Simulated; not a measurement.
# O6ZnV2, a composed functional: a self-consistent calculation at fixed positions

Program: an electronic-structure code (development build), plane waves with its own PAW datasets. The cell is strained, with displaced atoms. It was generated, and needn't be a real material.

## Input

Lengths are in Å, energies in eV and positions fractional. Keys for the starting density, mixing and convergence are left out.

```yaml
crystal:
  lattice:
    - [-0.060829, 3.517035, -0.035053]
    - [4.683299, -1.838237, 0.063227]
    - [2.370912, 0.019128, -6.24645]
  atoms:
    - { symbol: O, position: [0.988237, 0.935695, 0.710177] }
    - { symbol: O, position: [0.058793, 0.059559, 0.284272] }
    - { symbol: O, position: [0.692805, 0.368817, 0.433293] }
    - { symbol: O, position: [0.321568, 0.61899, 0.562918] }
    - { symbol: O, position: [0.689852, 0.301579, 0.898445] }
    - { symbol: O, position: [0.40217, 0.696936, 0.104525] }
    - { symbol: Zn, position: [0.991862, 0.998853, 0.995313] }
    - { symbol: V, position: [0.837709, 0.608599, 0.656257] }
    - { symbol: V, position: [0.2137, 0.383406, 0.336492] }
kpoints:
  mp_grid: { grid: [6, 4, 3], shift: [0.5, 0.0, 0.5] }
magnetization:
  spin_polarized: false
scf:
  occupations: { method: cold, width: 0.0206 }
  lower_state_search: "off"
hamiltonian:
  pseudopotentials: { kind: paw }
  xc: { exchange: { slater: 0.19, pbe: 0.81 }, correlation: lyp }
basis:
  ecutwfc: 420
```

## Result

- Free energy: -12487.2086 eV per cell, -1387.4676 eV per atom (its zero depends on the PAW datasets)
- Energy extrapolated to zero smearing: -12487.2086 eV per cell
- Valence electrons: 74
- k-points at the start of the run: 36
- Spin: not polarised

Electrons near each atom are the smooth valence density's integral over a sphere (radii in Å: O 0.95, Zn 1.40, V 1.40). The spheres may overlap, only waves up to 11 Å⁻¹ are summed, and the values aren't ionic charges.

| Atom | Electrons |
|---|---|
| O 1 | 5.69 |
| O 2 | 5.71 |
| O 3 | 5.74 |
| O 4 | 5.75 |
| O 5 | 5.64 |
| O 6 | 5.67 |
| Zn 7 | 11.38 |
| V 8 | 14.04 |
| V 9 | 14.17 |

Long-wave Fourier components of the smooth valence density, as the integral over the cell of the density times exp(-iG·r), in electrons:

| h k l | d, Å | Re | Im |
|---|---|---|---|
| 0 0 1 | 6.269 | -5.34 | -0.21 |
| 0 1 0 | 4.364 | -6.51 | -0.47 |
| 0 1 1 | 4.357 | 7.90 | 0.21 |
| 1 -1 0 | 3.305 | 14.7 | -0.34 |
| 1 0 0 | 3.217 | 14.7 | -0.12 |
| 0 0 2 | 3.134 | 1.94 | 0.00 |
| 0 1 -1 | 3.112 | 26.8 | -0.04 |
| 0 1 2 | 3.105 | 25.4 | 1.24 |
| 1 -1 -1 | 3.071 | -12.4 | 5.90 |
| 1 0 1 | 3.048 | -13.3 | 5.82 |
| 1 -1 1 | 2.796 | 17.7 | -1.14 |
| 1 0 -1 | 2.707 | 16.3 | -1.41 |
| 1 0 2 | 2.428 | -2.94 | 2.64 |
| 1 -1 -2 | 2.415 | -2.72 | 1.46 |

This state isn't known to be the ground state.
